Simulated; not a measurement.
# O8Ni2Mn4, PBE: a self-consistent calculation at fixed positions

Program: an electronic-structure code (development build), plane waves with its own PAW datasets. The cell is strained, with displaced atoms. It was generated, and needn't be a real material.

## Input

Lengths are in Å, energies in eV and positions fractional. Keys for the starting density, mixing and convergence are left out.

```yaml
crystal:
  lattice:
    - [0.110133, 4.009323, 4.107278]
    - [4.1525, -0.084818, 4.302228]
    - [3.985608, 4.037382, 0.082074]
  atoms:
    - { symbol: O, position: [0.361283, 0.37613, 0.387479] }
    - { symbol: O, position: [0.390708, 0.858267, 0.876764] }
    - { symbol: O, position: [0.378798, 0.387149, 0.853542] }
    - { symbol: O, position: [0.864612, 0.419876, 0.846223] }
    - { symbol: O, position: [0.817449, 0.398359, 0.376852] }
    - { symbol: O, position: [0.86051, 0.861632, 0.86057] }
    - { symbol: O, position: [0.39338, 0.811579, 0.40724] }
    - { symbol: O, position: [0.854721, 0.882388, 0.402552] }
    - { symbol: Ni, position: [0.984729, 0.983074, 0.00866] }
    - { symbol: Ni, position: [0.228365, 0.232435, 0.273274] }
    - { symbol: Mn, position: [0.643014, 0.598815, 0.656814] }
    - { symbol: Mn, position: [0.132242, 0.618984, 0.630972] }
    - { symbol: Mn, position: [0.634784, 0.643634, 0.104279] }
    - { symbol: Mn, position: [0.646023, 0.122884, 0.62566] }
kpoints:
  mp_grid: { grid: [4, 4, 4], shift: [0.0, 0.5, 0.5] }
magnetization:
  spin_polarized: false
scf:
  occupations: { method: fermi_dirac }
  lower_state_search: "off"
hamiltonian:
  pseudopotentials: { kind: paw }
  xc: pbe
basis:
  ecutwfc: 420
```

## Result

- Free energy: -31809.3929 eV per cell, -2272.0995 eV per atom (its zero depends on the PAW datasets)
- Energy extrapolated to zero smearing: -31809.0566 eV per cell
- Valence electrons: 144
- k-points at the start of the run: 32
- Spin: not polarised

Electrons near each atom are the smooth valence density's integral over a sphere (radii in Å: O 0.95, Ni 1.38, Mn 1.40). The spheres may overlap, only waves up to 11 Å⁻¹ are summed, and the values aren't ionic charges.

| Atom | Electrons |
|---|---|
| O 1 | 5.65 |
| O 2 | 5.71 |
| O 3 | 5.71 |
| O 4 | 5.83 |
| O 5 | 5.76 |
| O 6 | 5.83 |
| O 7 | 5.73 |
| O 8 | 5.73 |
| Ni 9 | 18.21 |
| Ni 10 | 18.01 |
| Mn 11 | 15.97 |
| Mn 12 | 15.73 |
| Mn 13 | 15.84 |
| Mn 14 | 15.55 |

Long-wave Fourier components of the smooth valence density, as its integral over the cell times exp(-iG·r), in electrons:

| h k l | d, Å | Re | Im |
|---|---|---|---|
| 0 1 0 | 4.881 | -4.97 | 6.84 |
| 1 1 1 | 4.749 | -6.83 | -2.11 |
| 0 0 1 | 4.622 | -4.13 | 7.66 |
| 1 0 0 | 4.583 | -0.72 | 8.40 |
| 1 1 0 | 4.155 | 0.40 | -0.18 |
| 1 0 1 | 4.064 | -4.22 | 1.28 |
| 0 1 1 | 4.007 | -1.17 | 1.42 |
| 1 2 1 | 2.987 | 27.1 | 3.14 |
| 0 1 -1 | 2.945 | 27.0 | 12.4 |
| 1 -1 0 | 2.872 | 27.5 | 1.15 |
| 2 1 1 | 2.868 | 26.7 | 2.57 |
| 1 1 2 | 2.836 | 27.1 | 1.20 |
| 1 0 -1 | 2.792 | 26.0 | 5.99 |
| 1 2 0 | 2.563 | 23.5 | 29.1 |

This state isn't known to be the ground state.
